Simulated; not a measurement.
# Zr2In2Au4, PBEsol: a self-consistent calculation at fixed positions

Program: an electronic-structure code (development build), plane waves with its own PAW datasets. The cell is a known structure type with other elements put in, at an estimated volume, with no exact symmetry. It was generated, and needn't be a real material.

## Input

Lengths are in Å, energies in eV and positions fractional. Keys for the starting density, mixing and convergence are left out.

```yaml
crystal:
  lattice:
    - [-6.6342713, 3.29137276, 3.37032634]
    - [3.28021139, -0.00440332, 3.30088114]
    - [3.30771175, 3.30442567, -0.03190268]
  atoms:
    - { symbol: Zr, position: [0.261496, 0.737059, 0.760875] }
    - { symbol: Zr, position: [0.76518, 0.272658, 0.24988] }
    - { symbol: In, position: [0.995114, 0.053244, 0.976437] }
    - { symbol: In, position: [0.481885, 0.445027, 0.518416] }
    - { symbol: Au, position: [0.120067, 0.360586, 0.382677] }
    - { symbol: Au, position: [0.63806, 0.876849, 0.886067] }
    - { symbol: Au, position: [0.391302, 0.119774, 0.148766] }
    - { symbol: Au, position: [0.8754, 0.585394, 0.681478] }
kpoints:
  mp_grid: { grid: [3, 5, 5], shift: [0.5, 0.0, 0.0] }
magnetization:
  spin_polarized: false
scf:
  occupations: { method: fermi_dirac }
  lower_state_search: "off"
hamiltonian:
  pseudopotentials: { kind: paw }
  xc: pbesol
basis:
  ecutwfc: 420
```

## Result

- Free energy: -71339.4144 eV per cell, -8917.4268 eV per atom (its zero depends on the PAW datasets)
- Energy extrapolated to zero smearing: -71339.3662 eV per cell
- Valence electrons: 126
- k-points at the start of the run: 38
- Spin: not polarised

Electrons near each atom are the smooth valence density's integral over a sphere (radii in Å: Zr 1.40, In 1.40, Au 1.40). The spheres may overlap, only waves up to 11 Å⁻¹ are summed, and the values aren't ionic charges.

| Atom | Electrons |
|---|---|
| Zr 1 | 10.04 |
| Zr 2 | 10.15 |
| In 3 | 11.76 |
| In 4 | 11.68 |
| Au 5 | 18.09 |
| Au 6 | 18.04 |
| Au 7 | 18.06 |
| Au 8 | 18.12 |

Long-wave Fourier components of the smooth valence density, as its integral over the cell times exp(-iG·r), in electrons:

| h k l | d, Å | Re | Im |
|---|---|---|---|
| 1 0 0 | 7.672 | 0.57 | 1.67 |
| 0 0 1 | 3.997 | 3.25 | 3.68 |
| 0 1 0 | 3.994 | -2.50 | -9.63 |
| 1 -1 -1 | 3.972 | -0.07 | 2.20 |
| 1 0 -1 | 3.850 | 7.41 | 2.63 |
| 2 0 0 | 3.836 | 4.59 | 5.06 |
| 1 -1 0 | 3.807 | -1.13 | 2.46 |
| 0 1 1 | 3.801 | 0.28 | 1.46 |
| 1 1 0 | 3.326 | -22.2 | -2.94 |
| 2 -1 -1 | 3.305 | -21.4 | 1.26 |
| 1 0 1 | 3.302 | -20.1 | 9.66 |
| 2 0 -1 | 3.067 | 0.83 | 2.41 |
| 1 1 1 | 3.028 | -1.52 | -0.78 |
| 2 -1 0 | 3.026 | -0.60 | 4.70 |

This state isn't known to be the ground state.
